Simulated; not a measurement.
# Sb2Cl10, a composed functional: a self-consistent calculation at fixed positions

Program: an electronic-structure code (development build), plane waves with its own PAW datasets. The cell matches entry 1535166 of the Crystallography Open Database, at 0.984 times its volume per atom.

## Input

Lengths are in Å, energies in eV and positions fractional. Keys for the starting density, mixing and convergence are left out.

```yaml
crystal:
  lattice:
    - [7.375686, 0.0, 0.0]
    - [-3.687843, 6.387533, 0.0]
    - [0.0, 0.0, 7.898641]
  atoms:
    - { symbol: Sb, position: [0.6667, 0.3333, 0.75] }
    - { symbol: Sb, position: [0.3334, 0.6667, 0.25] }
    - { symbol: Cl, position: [0.84346, 0.68692, 0.75] }
    - { symbol: Cl, position: [0.15654, 0.84346, 0.25] }
    - { symbol: Cl, position: [0.31308, 0.15654, 0.75] }
    - { symbol: Cl, position: [0.15654, 0.31308, 0.25] }
    - { symbol: Cl, position: [0.84346, 0.15654, 0.75] }
    - { symbol: Cl, position: [0.68692, 0.84346, 0.25] }
    - { symbol: Cl, position: [0.6667, 0.3333, 0.4561] }
    - { symbol: Cl, position: [0.3334, 0.6667, 0.9561] }
    - { symbol: Cl, position: [0.6667, 0.3333, 0.0439] }
    - { symbol: Cl, position: [0.3333, 0.6666, 0.5439] }
kpoints:
  mp_grid: { grid: [3, 3, 3], shift: [0.0, 0.0, 0.0] }
magnetization:
  spin_polarized: false
scf:
  occupations: { method: fermi_dirac, width: 0.0818 }
  lower_state_search: "off"
hamiltonian:
  pseudopotentials: { kind: paw }
  xc: { exchange: rpbe, correlation: lda }
basis:
  ecutwfc: 420
```

## Result

- Free energy: -24124.2662 eV per cell, -2010.3555 eV per atom (its zero depends on the PAW datasets)
- Energy extrapolated to zero smearing: -24124.2662 eV per cell
- Valence electrons: 100
- k-points at the start of the run: 14
- Spin: not polarised

Electrons near each atom are the smooth valence density's integral over a sphere (radii in Å: Sb 1.40, Cl 1.28). The spheres may overlap, only waves up to 11 Å⁻¹ are summed, and the values aren't ionic charges.

| Atom | Electrons |
|---|---|
| Sb 1 | 13.41 |
| Sb 2 | 13.41 |
| Cl 3 | 6.28 |
| Cl 4 | 6.28 |
| Cl 5 | 6.28 |
| Cl 6 | 6.28 |
| Cl 7 | 6.28 |
| Cl 8 | 6.28 |
| Cl 9 | 6.28 |
| Cl 10 | 6.28 |
| Cl 11 | 6.28 |
| Cl 12 | 6.28 |

Long-wave Fourier components of the smooth valence density, as its integral over the cell times exp(-iG·r), in electrons:

| h k l | d, Å | Re | Im |
|---|---|---|---|
| 0 1 0 | 6.388 | -16.2 | 0.00 |
| 1 0 0 | 6.388 | -16.2 | 0.01 |
| 1 -1 0 | 6.388 | -16.2 | 0.01 |
| 0 1 1 | 4.967 | 23.1 | 0.00 |
| 0 1 -1 | 4.967 | -23.1 | 0.00 |
| 1 0 1 | 4.967 | -23.1 | 0.01 |
| 1 0 -1 | 4.967 | 23.1 | 0.00 |
| 1 -1 1 | 4.967 | 23.1 | 0.00 |
| 1 -1 -1 | 4.967 | -23.1 | 0.00 |
| 0 0 2 | 3.949 | -32.2 | 0.00 |
| 1 1 0 | 3.688 | 28.9 | -0.01 |
| 1 -2 0 | 3.688 | 28.9 | -0.01 |
| 2 -1 0 | 3.688 | 28.9 | -0.02 |
| 0 1 2 | 3.359 | -3.17 | 0.00 |

This state isn't known to be the ground state.
